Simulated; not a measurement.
# BiPd3, PBEsol: a self-consistent calculation at fixed positions

Program: an electronic-structure code (development build), plane waves with its own PAW datasets. The cell is a known structure type with other elements put in, at an estimated volume. It was generated, and needn't be a real material.

## Input

Lengths are in Å, energies in eV and positions fractional. Keys for the starting density, mixing and convergence are left out.

```yaml
crystal:
  lattice:
    - [0.0, 4.19370416, 0.0]
    - [4.19370416, 0.0, 0.0]
    - [2.09685158, 2.09685158, -3.79163025]
  atoms:
    - { symbol: Bi, position: [0.0, 0.0, 0.0] }
    - { symbol: Pd, position: [0.75, 0.25, 0.5], spin: 1, spin_axis: [0.33553, 0.72064, -0.60671] }
    - { symbol: Pd, position: [0.25, 0.75, 0.5], spin: 1, spin_axis: [-0.48272, 0.07134, 0.87286] }
    - { symbol: Pd, position: [0.5, 0.5, 0.0], spin: 1, spin_axis: [0.33553, 0.72064, -0.60671] }
kpoints:
  mp_grid: { grid: [5, 5, 5], shift: [0.0, 0.0, 0.5] }
magnetization:
  noncollinear: true
  spin_orbit: false
scf:
  occupations: { method: fermi_dirac, width: 0.0118 }
hamiltonian:
  pseudopotentials: { kind: paw }
  xc: pbesol
basis:
  ecutwfc: 420
```

## Result

- Free energy: -32962.9092 eV per cell, -8240.7273 eV per atom (its zero depends on the PAW datasets)
- Energy extrapolated to zero smearing: -32962.9085 eV per cell
- Valence electrons: 69
- k-points at the start of the run: 18
- Spin: spinor wavefunctions, with every site's spin moment under 0.01 μB

Electrons near each atom are the smooth valence density's integral over a sphere (radii in Å: Bi 1.40, Pd 1.40). The spheres may overlap, only waves up to 11 Å⁻¹ are summed, and the values aren't ionic charges.

| Atom | Electrons |
|---|---|
| Bi 1 | 12.97 |
| Pd 2 | 17.37 |
| Pd 3 | 17.37 |
| Pd 4 | 17.36 |

Long-wave Fourier components of the smooth valence density, as its integral over the cell times exp(-iG·r), in electrons:

| h k l | d, Å | Re | Im |
|---|---|---|---|
| 0 0 1 | 3.792 | -3.86 | 0.00 |
| 0 1 0 | 3.670 | -3.89 | 0.00 |
| 1 0 0 | 3.670 | -3.89 | 0.00 |
| 0 1 1 | 3.670 | -3.89 | 0.00 |
| 1 0 1 | 3.670 | -3.89 | 0.00 |
| 1 1 1 | 2.965 | -3.76 | 0.00 |
| 1 -1 0 | 2.965 | -3.76 | 0.00 |
| 1 1 0 | 2.336 | 33.0 | 0.00 |
| 1 1 2 | 2.336 | 33.0 | 0.00 |
| 1 -1 1 | 2.336 | 33.0 | 0.00 |
| 1 -1 -1 | 2.336 | 33.0 | 0.00 |
| 0 1 -1 | 2.165 | -3.26 | 0.00 |
| 1 0 -1 | 2.165 | -3.26 | 0.00 |
| 0 1 2 | 2.165 | -3.26 | 0.00 |

This state isn't known to be the ground state.
